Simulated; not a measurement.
# Am2Br2O2, PBE: a self-consistent calculation at fixed positions

Program: an electronic-structure code (development build), plane waves with its own PAW datasets. The cell matches entry 1530991 of the Crystallography Open Database, at 1.033 times its volume per atom.

## Input

Lengths are in Å, energies in eV and positions fractional. Keys for the starting density, mixing and convergence are left out.

```yaml
crystal:
  lattice:
    - [4.02489328, 0.0, 0.0]
    - [0.0, 4.02489328, 0.0]
    - [0.0, 0.0, 7.72633959]
  atoms:
    - { symbol: Am, position: [0.0, 0.5, 0.1789], spin: 6.0 }
    - { symbol: Am, position: [0.5, 0.0, 0.8211], spin: 6.0 }
    - { symbol: Br, position: [0.0, 0.5, 0.6183] }
    - { symbol: Br, position: [0.5, 0.0, 0.3817] }
    - { symbol: O, position: [0.0, 0.0, 0.0] }
    - { symbol: O, position: [0.5, 0.5, 0.0] }
kpoints:
  mp_grid: { grid: [5, 5, 3], shift: [0.5, 0.5, 0.5] }
magnetization:
  spin_polarized: true
scf:
  occupations: { method: fermi_dirac }
  lower_state_search: "off"
hamiltonian:
  pseudopotentials: { kind: paw }
  xc: pbe
basis:
  ecutwfc: 420
```

## Result

- Free energy: -37940.7014 eV per cell, -6323.4502 eV per atom (its zero depends on the PAW datasets)
- Energy extrapolated to zero smearing: -37940.5475 eV per cell
- Valence electrons: 60
- k-points at the start of the run: 12
- Spin: collinear
- Total spin moment of the cell: about 12.0 μB

Electrons near each atom are the smooth valence density's integral over a sphere (radii in Å: Am 1.40, Br 1.40, O 0.95). The spheres may overlap, only waves up to 11 Å⁻¹ are summed, and the values aren't ionic charges. The spin moments are the program's own, from other spheres that don't overlap.

| Atom | Electrons | Spin moment, μB |
|---|---|---|
| Am 1 | 14.24 | 5.56 |
| Am 2 | 14.24 | 5.56 |
| Br 3 | 6.12 | -0.02 |
| Br 4 | 6.12 | -0.02 |
| O 5 | 5.62 | -0.14 |
| O 6 | 5.62 | -0.14 |

Long-wave Fourier components of the smooth valence density, as the integral over the cell of the density times exp(-iG·r), in electrons:

| h k l | d, Å | Re | Im |
|---|---|---|---|
| 0 0 1 | 7.726 | 15.5 | 0.00 |
| 0 0 2 | 3.863 | -2.61 | 0.00 |
| 0 1 1 | 3.570 | 0.00 | 13.3 |
| 0 1 -1 | 3.570 | 0.00 | -13.3 |
| 1 0 1 | 3.570 | 0.00 | -13.3 |
| 1 0 -1 | 3.570 | 0.00 | 13.3 |
| 1 1 0 | 2.846 | -12.7 | 0.00 |
| 1 -1 0 | 2.846 | -12.7 | 0.00 |
| 0 1 2 | 2.787 | 0.00 | 17.3 |
| 0 1 -2 | 2.787 | 0.00 | -17.3 |
| 1 0 2 | 2.787 | 0.00 | -17.3 |
| 1 0 -2 | 2.787 | 0.00 | 17.3 |
| 1 1 1 | 2.671 | 5.12 | 0.00 |
| 1 1 -1 | 2.671 | 5.12 | 0.00 |

This state isn't known to be the ground state. An open f shell has many self-consistent states, and a run often ends in a higher one.
